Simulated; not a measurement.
# Cd3Nb, HSE06 with spin-orbit coupling: a self-consistent calculation at fixed positions

Program: an electronic-structure code (development build), plane waves with its own PAW datasets. The cell is strained, with displaced atoms. It was generated, and needn't be a real material.

## Input

Lengths are in Å, energies in eV and positions fractional. Keys for the starting density, mixing and convergence are left out.

```yaml
crystal:
  lattice:
    - [4.132374, -0.129962, 0.085594]
    - [-0.129962, 4.297827, -0.012432]
    - [0.085594, -0.012432, 4.240225]
  atoms:
    - { symbol: Cd, position: [0.061987, 0.448828, 0.445237] }
    - { symbol: Cd, position: [0.503341, 0.050845, 0.556261] }
    - { symbol: Cd, position: [0.61255, 0.572323, 0.998857] }
    - { symbol: Nb, position: [0.097952, 0.026432, 0.015928] }
kpoints:
  mp_grid: { grid: [3, 3, 3], shift: [0, 0, 0] }
magnetization:
  noncollinear: true
  spin_orbit: true
scf:
  occupations: { method: fermi_dirac }
hamiltonian:
  pseudopotentials: { kind: paw_fr }
  xc: hse06
basis:
  ecutwfc: 420
```

## Result

The hybrid ran on the mesh above. Its free energy and density were then corrected to a 5×4×4 mesh, by adding the change that a PBE run showed between the two meshes.

- Free energy: -29322.9659 eV per cell, -7330.7415 eV per atom (its zero depends on the PAW datasets)
- Valence electrons: 73
- k-points at the start of the run: 14
- Spin: spinor wavefunctions, with every site's spin moment under 0.01 μB

Electrons near each atom are the smooth valence density's integral over a sphere (radii in Å: Cd 1.40, Nb 1.40). The spheres may overlap, only waves up to 11 Å⁻¹ are summed, and the values aren't ionic charges.

| Atom | Electrons |
|---|---|
| Cd 1 | 19.05 |
| Cd 2 | 19.09 |
| Cd 3 | 18.98 |
| Nb 4 | 11.31 |

Long-wave Fourier components of the smooth valence density, as its integral over the cell times exp(-iG·r), in electrons:

| h k l | d, Å | Re | Im |
|---|---|---|---|
| 0 1 0 | 4.292 | -5.43 | -4.63 |
| 0 0 1 | 4.237 | -5.04 | -0.66 |
| 1 0 0 | 4.124 | -5.99 | -0.56 |
| 1 -1 0 | 3.069 | -3.99 | -1.51 |
| 0 1 -1 | 3.021 | -5.39 | 4.81 |
| 1 0 1 | 3.017 | -6.19 | -0.05 |
| 0 1 1 | 3.009 | -5.67 | 20.8 |
| 1 0 -1 | 2.897 | -1.75 | 18.6 |
| 1 1 0 | 2.886 | -15.8 | -11.3 |
| 1 -1 1 | 2.526 | 38.8 | -10.6 |
| 1 -1 -1 | 2.448 | 30.6 | -7.70 |
| 1 1 1 | 2.415 | 27.3 | -18.4 |
| 1 1 -1 | 2.357 | 29.2 | -17.5 |
| 0 2 0 | 2.146 | 26.1 | -9.23 |

This state isn't known to be the ground state.
